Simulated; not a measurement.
# LuO2, revPBE0: a self-consistent calculation at fixed positions

Program: an electronic-structure code (development build), plane waves with its own PAW datasets. The system is an isolated atom, molecule or cluster in a periodic box.

## Input

Lengths are in Å, energies in eV and positions fractional. Keys for the starting density, mixing and convergence are left out.

```yaml
crystal:
  lattice:
    - [9.28788, 0.0, 0.0]
    - [0.0, 10.683597, 0.0]
    - [0.0, 0.0, 8.906155]
  atoms:
    - { symbol: Lu, position: [0.39715139, 0.52885083, 0.585826388] }
    - { symbol: O, position: [0.405402553, 0.345267083, 0.414173612] }
    - { symbol: O, position: [0.60284861, 0.654732917, 0.543589412] }
kpoints:
  mp_grid: { grid: [1, 1, 1], shift: [0, 0, 0] }
magnetization:
  spin_polarized: false
scf:
  occupations: { method: gaussian, width: 0.0586 }
hamiltonian:
  pseudopotentials: { kind: paw }
  xc: revpbe0
total_charge: 1
basis:
  ecutwfc: 420
```

## Result

- Free energy: -15858.5287 eV per cell, -5286.1762 eV per atom (its zero depends on the PAW datasets)
- Valence electrons: 36
- k-points at the start of the run: 1
- Spin: not polarised

Electrons near each atom are the smooth valence density's integral over a sphere (radii in Å: Lu 1.40, O 0.95). The spheres may overlap, only waves up to 11 Å⁻¹ are summed, and the values aren't ionic charges.

| Atom | Electrons |
|---|---|
| Lu 1 | 22.42 |
| O 2 | 5.20 |
| O 3 | 5.25 |

Long-wave Fourier components of the smooth valence density, as its integral over the cell times exp(-iG·r), in electrons:

| h k l | d, Å | Re | Im |
|---|---|---|---|
| 0 1 0 | 10.684 | -29.2 | 4.10 |
| 1 0 0 | 9.288 | -28.0 | -13.1 |
| 0 0 1 | 8.906 | -30.4 | 9.95 |
| 1 1 0 | 7.009 | 19.3 | 9.65 |
| 1 -1 0 | 7.009 | 26.1 | 15.8 |
| 0 1 1 | 6.841 | 18.7 | -14.0 |
| 0 1 -1 | 6.841 | 30.4 | 6.25 |
| 1 0 1 | 6.428 | 27.6 | 2.91 |
| 1 0 -1 | 6.428 | 19.7 | 18.2 |
| 1 1 1 | 5.508 | -16.4 | 2.09 |
| 1 1 -1 | 5.508 | -15.7 | -17.0 |
| 1 -1 1 | 5.508 | -31.5 | -7.21 |
| 1 -1 -1 | 5.508 | -12.7 | -19.4 |
| 0 2 0 | 5.342 | 15.6 | -7.44 |

This state isn't known to be the ground state.
